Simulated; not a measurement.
# Rh, a composed functional: a self-consistent calculation at fixed positions

Program: an electronic-structure code (development build), plane waves with its own PAW datasets. The system is an isolated atom, molecule or cluster in a periodic box.

## Input

Lengths are in Å, energies in eV and positions fractional. Keys for the starting density, mixing and convergence are left out.

```yaml
crystal:
  lattice:
    - [11.007524, 0.0, 0.0]
    - [0.0, 11.364187, 0.0]
    - [0.0, 0.0, 11.173159]
  atoms:
    - { symbol: Rh, position: [0.5, 0.5, 0.5], spin: 3.0 }
kpoints:
  mp_grid: { grid: [1, 1, 1], shift: [0, 0, 0] }
magnetization:
  spin_polarized: true
scf:
  occupations: { method: gaussian, width: 0.0125 }
hamiltonian:
  pseudopotentials: { kind: paw }
  xc:
    exchange: pbe
    correlation: pbe
    exx: { coeff: 0.108, omega: 0.205 }
basis:
  ecutwfc: 420
```

## Result

- Free energy: -6398.5154 eV per cell, -6398.5154 eV per atom (its zero depends on the PAW datasets)
- Valence electrons: 17
- Spin: collinear
- Total spin moment of the cell: about 3.0 μB

Electrons near each atom are the smooth valence density's integral over a sphere (radii in Å: Rh 1.40). The spheres may overlap, only waves up to 11 Å⁻¹ are summed, and the values aren't ionic charges. The spin moments are the program's own, from other spheres that don't overlap.

| Atom | Electrons | Spin moment, μB |
|---|---|---|
| Rh 1 | 15.58 | 3.00 |

Long-wave Fourier components of the smooth valence density, as its integral over the cell times exp(-iG·r), in electrons:

| h k l | d, Å | Re | Im |
|---|---|---|---|
| 0 1 0 | 11.364 | -16.4 | 0.00 |
| 0 0 1 | 11.173 | -16.3 | 0.00 |
| 1 0 0 | 11.008 | -16.3 | 0.00 |
| 0 1 1 | 7.967 | 15.7 | 0.00 |
| 0 1 -1 | 7.967 | 15.7 | 0.00 |
| 1 1 0 | 7.907 | 15.7 | 0.00 |
| 1 -1 0 | 7.907 | 15.7 | 0.00 |
| 1 0 1 | 7.841 | 15.7 | 0.00 |
| 1 0 -1 | 7.841 | 15.7 | 0.00 |
| 1 1 1 | 6.454 | -15.1 | 0.00 |
| 1 1 -1 | 6.454 | -15.1 | 0.00 |
| 1 -1 1 | 6.454 | -15.1 | 0.00 |
| 1 -1 -1 | 6.454 | -15.1 | 0.00 |
| 0 2 0 | 5.682 | 14.7 | 0.00 |

This state isn't known to be the ground state.
